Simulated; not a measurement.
# B4Pd2Cl2, PBE +U: a self-consistent calculation at fixed positions

Program: an electronic-structure code (development build), plane waves with its own PAW datasets. The cell is a known structure type with other elements put in, at an estimated volume. It was generated, and needn't be a real material.

## Input

Lengths are in Å, energies in eV and positions fractional. Keys for the starting density, mixing and convergence are left out.

```yaml
crystal:
  lattice:
    - [3.19009046, 0.0, 0.0]
    - [1.59504523, -4.70855731, 0.0]
    - [0.0, 0.0, -6.96185628]
  atoms:
    - { symbol: B, position: [0.61077, 0.77846, 0.94839] }
    - { symbol: B, position: [0.38923, 0.22154, 0.44839] }
    - { symbol: B, position: [0.38923, 0.22154, 0.05161] }
    - { symbol: B, position: [0.61077, 0.77846, 0.55161] }
    - { symbol: Pd, position: [0.08659, 0.82682, 0.75] }
    - { symbol: Pd, position: [0.91341, 0.17318, 0.25] }
    - { symbol: Cl, position: [0.8391, 0.3218, 0.75] }
    - { symbol: Cl, position: [0.1609, 0.6782, 0.25] }
kpoints:
  mp_grid: { grid: [6, 4, 3], shift: [0.5, 0.0, 0.0] }
magnetization:
  spin_polarized: true
scf:
  occupations: { method: methfessel_paxton, width: 0.035 }
hamiltonian:
  pseudopotentials: { kind: paw }
  xc: pbe
  hubbard:
    projectors: all-electron-ortho-atomic
    sites:
      - { species: Pd, l: d, u_eff: 3.25 }
      - { species: Cl, l: p, u_eff: 0.0 }
    v: [{ species: [Pd, Cl], l: [d, p], v: 1.45, r_cut: 2.797 }]
basis:
  ecutwfc: 420
```

## Result

- Free energy: -16714.8194 eV per cell, -2089.3524 eV per atom (its zero depends on the PAW datasets)
- Energy extrapolated to zero smearing: -16714.8193 eV per cell
- Valence electrons: 62
- k-points at the start of the run: 24
- Spin: collinear, with every site's spin moment under 0.01 μB

Electrons near each atom are the smooth valence density's integral over a sphere (radii in Å: B 1.15, Pd 1.40, Cl 1.28). The spheres may overlap, only waves up to 11 Å⁻¹ are summed, and the values aren't ionic charges.

| Atom | Electrons |
|---|---|
| B 1 | 2.45 |
| B 2 | 2.45 |
| B 3 | 2.45 |
| B 4 | 2.45 |
| Pd 5 | 17.79 |
| Pd 6 | 17.79 |
| Cl 7 | 6.23 |
| Cl 8 | 6.23 |

Long-wave Fourier components of the smooth valence density, as its integral over the cell times exp(-iG·r), in electrons:

| h k l | d, Å | Re | Im |
|---|---|---|---|
| 0 1 0 | 4.709 | 10.9 | 0.00 |
| 0 1 1 | 3.900 | -18.3 | 0.00 |
| 0 1 -1 | 3.900 | 18.3 | 0.00 |
| 0 0 2 | 3.481 | -29.1 | 0.00 |
| 1 0 0 | 3.021 | 19.9 | 0.00 |
| 1 1 0 | 3.021 | 19.9 | 0.00 |
| 0 1 2 | 2.799 | -6.71 | 0.00 |
| 0 1 -2 | 2.799 | -6.71 | 0.00 |
| 1 0 1 | 2.772 | 5.23 | 0.00 |
| 1 0 -1 | 2.772 | -5.23 | 0.00 |
| 1 1 1 | 2.772 | -5.22 | 0.00 |
| 1 1 -1 | 2.772 | 5.22 | 0.00 |
| 0 2 0 | 2.354 | -16.0 | 0.00 |
| 1 0 2 | 2.282 | -18.8 | 0.00 |

This state isn't known to be the ground state.
